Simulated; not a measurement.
# Si2LuPt2, a composed functional: a self-consistent calculation at fixed positions

Program: an electronic-structure code (development build), plane waves with its own PAW datasets. The cell is strained, with displaced atoms. It was generated, and needn't be a real material.

## Input

Lengths are in Å, energies in eV and positions fractional. Keys for the starting density, mixing and convergence are left out.

```yaml
crystal:
  lattice:
    - [-0.082663, 4.086591, 0.027799]
    - [3.991086, -0.082663, -0.014288]
    - [1.97155, 1.96823, -4.796605]
  atoms:
    - { symbol: Si, position: [0.38433, 0.350728, 0.269839] }
    - { symbol: Si, position: [0.620412, 0.616917, 0.743302] }
    - { symbol: Lu, position: [0.024958, 0.992536, 0.001372] }
    - { symbol: Pt, position: [0.767023, 0.260661, 0.492532] }
    - { symbol: Pt, position: [0.260312, 0.730883, 0.495682] }
kpoints:
  mp_grid: { grid: [3, 3, 3], shift: [0, 0, 0] }
magnetization:
  spin_polarized: false
scf:
  occupations: { method: fermi_dirac, width: 0.0298 }
hamiltonian:
  pseudopotentials: { kind: paw }
  xc:
    exchange: hjs_pbesol
    correlation: pbesol
    exx: { coeff: 0.324, omega: 0.177 }
basis:
  ecutwfc: 420
```

## Result

The hybrid ran on the mesh above. Its free energy and density were then corrected to a 5×5×4 mesh, by adding the change that a PBEsol run showed between the two meshes.

- Free energy: -40778.1364 eV per cell, -8155.6273 eV per atom (its zero depends on the PAW datasets)
- Valence electrons: 69
- k-points at the start of the run: 14
- Spin: not polarised

Electrons near each atom are the smooth valence density's integral over a sphere (radii in Å: Si 1.40, Lu 1.40, Pt 1.40). The spheres may overlap, only waves up to 11 Å⁻¹ are summed, and the values aren't ionic charges.

| Atom | Electrons |
|---|---|
| Si 1 | 4.41 |
| Si 2 | 4.17 |
| Lu 3 | 22.83 |
| Pt 4 | 17.65 |
| Pt 5 | 17.66 |

Long-wave Fourier components of the smooth valence density, as its integral over the cell times exp(-iG·r), in electrons:

| h k l | d, Å | Re | Im |
|---|---|---|---|
| 0 0 1 | 4.803 | -8.55 | -1.26 |
| 1 0 0 | 3.777 | 16.9 | -3.03 |
| 1 0 1 | 3.740 | 16.5 | -3.04 |
| 0 1 1 | 3.692 | 18.9 | 0.72 |
| 0 1 0 | 3.675 | 14.3 | 0.59 |
| 1 -1 0 | 2.913 | -2.60 | -1.27 |
| 1 1 1 | 2.797 | -2.33 | -1.39 |
| 1 0 -1 | 2.537 | 15.5 | -2.18 |
| 1 -1 -1 | 2.507 | 32.6 | -5.61 |
| 0 1 2 | 2.505 | 14.7 | 0.34 |
| 1 0 2 | 2.503 | 15.9 | -2.73 |
| 0 1 -1 | 2.489 | 17.7 | 0.94 |
| 1 -1 1 | 2.475 | 32.0 | -4.46 |
| 1 1 0 | 2.422 | 31.7 | -2.63 |

This state isn't known to be the ground state.
